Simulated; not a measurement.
# Hg4Sr4Ca4, a composed functional: a self-consistent calculation at fixed positions

Program: an electronic-structure code (development build), plane waves with its own PAW datasets. The cell is a known structure type with other elements put in, at an estimated volume, with no exact symmetry. It was generated, and needn't be a real material.

## Input

Lengths are in Å, energies in eV and positions fractional. Keys for the starting density, mixing and convergence are left out.

```yaml
crystal:
  lattice:
    - [8.32367703, -0.00503511, 0.00071004]
    - [-0.0030711, 5.05662114, -0.02589573]
    - [0.00081336, -0.04860792, 9.47179989]
  atoms:
    - { symbol: Hg, position: [0.261616, 0.272746, 0.389023] }
    - { symbol: Hg, position: [0.229417, 0.762238, 0.872922] }
    - { symbol: Hg, position: [0.781228, 0.230775, 0.103267] }
    - { symbol: Hg, position: [0.737991, 0.751862, 0.593997] }
    - { symbol: Sr, position: [0.031066, 0.226857, 0.678138] }
    - { symbol: Sr, position: [0.463522, 0.747259, 0.171581] }
    - { symbol: Sr, position: [0.545528, 0.295268, 0.818805] }
    - { symbol: Sr, position: [0.959946, 0.745514, 0.326793] }
    - { symbol: Ca, position: [0.15238, 0.252131, 0.047614] }
    - { symbol: Ca, position: [0.336891, 0.74038, 0.567924] }
    - { symbol: Ca, position: [0.643459, 0.244209, 0.4181] }
    - { symbol: Ca, position: [0.838756, 0.75906, 0.912854] }
kpoints:
  mp_grid: { grid: [2, 4, 2], shift: [0.5, 0.0, 0.5] }
magnetization:
  spin_polarized: false
scf:
  occupations: { method: fermi_dirac, width: 0.0696 }
  lower_state_search: "off"
hamiltonian:
  pseudopotentials: { kind: paw }
  xc:
    exchange: { pbe: { weight: 1.0, kappa: 0.999, mu: 0.1995 } }
    correlation: { pbe: { weight: 1.0, beta: 0.0744 } }
basis:
  ecutwfc: 420
```

## Result

- Free energy: -76503.1198 eV per cell, -6375.2600 eV per atom (its zero depends on the PAW datasets)
- Energy extrapolated to zero smearing: -76503.0193 eV per cell
- Valence electrons: 160
- k-points at the start of the run: 8
- Spin: not polarised

Electrons near each atom are the smooth valence density's integral over a sphere (radii in Å: Hg 1.40, Sr 1.40, Ca 1.40). The spheres may overlap, only waves up to 11 Å⁻¹ are summed, and the values aren't ionic charges.

| Atom | Electrons |
|---|---|
| Hg 1 | 18.62 |
| Hg 2 | 18.64 |
| Hg 3 | 18.62 |
| Hg 4 | 18.64 |
| Sr 5 | 8.01 |
| Sr 6 | 7.98 |
| Sr 7 | 8.00 |
| Sr 8 | 8.00 |
| Ca 9 | 8.42 |
| Ca 10 | 8.43 |
| Ca 11 | 8.42 |
| Ca 12 | 8.43 |

Long-wave Fourier components of the smooth valence density, as its integral over the cell times exp(-iG·r), in electrons:

| h k l | d, Å | Re | Im |
|---|---|---|---|
| 0 0 1 | 9.471 | -1.77 | 2.25 |
| 1 0 0 | 8.324 | 3.14 | 0.41 |
| 1 0 1 | 6.253 | 11.4 | 2.01 |
| 1 0 -1 | 6.252 | 7.60 | -0.76 |
| 0 1 0 | 5.056 | -0.01 | 0.56 |
| 0 0 2 | 4.736 | 15.0 | 4.56 |
| 0 1 -1 | 4.480 | 32.6 | -4.14 |
| 0 1 1 | 4.442 | -25.9 | -2.78 |
| 1 -1 0 | 4.324 | 3.66 | 4.46 |
| 1 1 0 | 4.319 | 3.30 | 2.35 |
| 2 0 0 | 4.162 | -48.1 | 1.05 |
| 1 0 2 | 4.116 | 37.5 | 3.81 |
| 1 0 -2 | 4.116 | -36.4 | 4.30 |
| 1 -1 1 | 3.947 | -23.1 | 1.55 |

This state isn't known to be the ground state.
